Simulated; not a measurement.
# Sr2Au2As2, r2SCAN: a self-consistent calculation at fixed positions

Program: an electronic-structure code (development build), plane waves with its own PAW datasets. The cell is a known structure type with other elements put in, at an estimated volume. It was generated, and needn't be a real material.

## Input

Lengths are in Å, energies in eV and positions fractional. Keys for the starting density, mixing and convergence are left out.

```yaml
crystal:
  lattice:
    - [4.463379, 0.0, 0.0]
    - [-2.23169, 3.865401, 0.0]
    - [0.0, 0.0, 8.170872]
  atoms:
    - { symbol: Sr, position: [0.0, 0.0, 0.0] }
    - { symbol: Sr, position: [0.0, 0.0, 0.5] }
    - { symbol: Au, position: [0.3333, 0.6667, 0.75] }
    - { symbol: Au, position: [0.6666, 0.3333, 0.25] }
    - { symbol: As, position: [0.3333, 0.6667, 0.25] }
    - { symbol: As, position: [0.6666, 0.3333, 0.75] }
kpoints:
  mp_grid: { grid: [5, 5, 3], shift: [0.0, 0.0, 0.0] }
magnetization:
  spin_polarized: false
scf:
  occupations: { method: fermi_dirac, width: 0.0485 }
  lower_state_search: "off"
hamiltonian:
  pseudopotentials: { kind: paw }
  xc: r2scan
basis:
  ecutwfc: 500
```

## Result

- Free energy: -43172.6691 eV per cell, -7195.4448 eV per atom (its zero depends on the PAW datasets)
- Energy extrapolated to zero smearing: -43172.6687 eV per cell
- Valence electrons: 88
- k-points at the start of the run: 18
- Spin: not polarised

Electrons near each atom are the smooth valence density's integral over a sphere (radii in Å: Sr 1.40, Au 1.40, As 1.40). The spheres may overlap, only waves up to 11 Å⁻¹ are summed, and the values aren't ionic charges.

| Atom | Electrons |
|---|---|
| Sr 1 | 8.05 |
| Sr 2 | 8.05 |
| Au 3 | 18.01 |
| Au 4 | 18.01 |
| As 5 | 14.24 |
| As 6 | 14.24 |

Long-wave Fourier components of the smooth valence density, as its integral over the cell times exp(-iG·r), in electrons:

| h k l | d, Å | Re | Im |
|---|---|---|---|
| 0 0 2 | 4.085 | -40.3 | 0.00 |
| 0 1 0 | 3.865 | -13.9 | 0.00 |
| 1 -1 0 | 3.865 | -13.9 | -0.01 |
| 1 0 0 | 3.865 | -13.9 | -0.01 |
| 0 1 1 | 3.494 | -3.69 | 0.00 |
| 0 1 -1 | 3.494 | 3.69 | 0.00 |
| 1 -1 1 | 3.494 | -3.69 | 0.00 |
| 1 -1 -1 | 3.494 | 3.69 | 0.00 |
| 1 0 1 | 3.494 | 3.69 | 0.00 |
| 1 0 -1 | 3.494 | -3.69 | 0.00 |
| 0 1 2 | 2.808 | 29.1 | 0.00 |
| 0 1 -2 | 2.808 | 29.1 | 0.00 |
| 1 0 2 | 2.808 | 29.1 | 0.01 |
| 1 0 -2 | 2.808 | 29.1 | 0.01 |

This state isn't known to be the ground state.
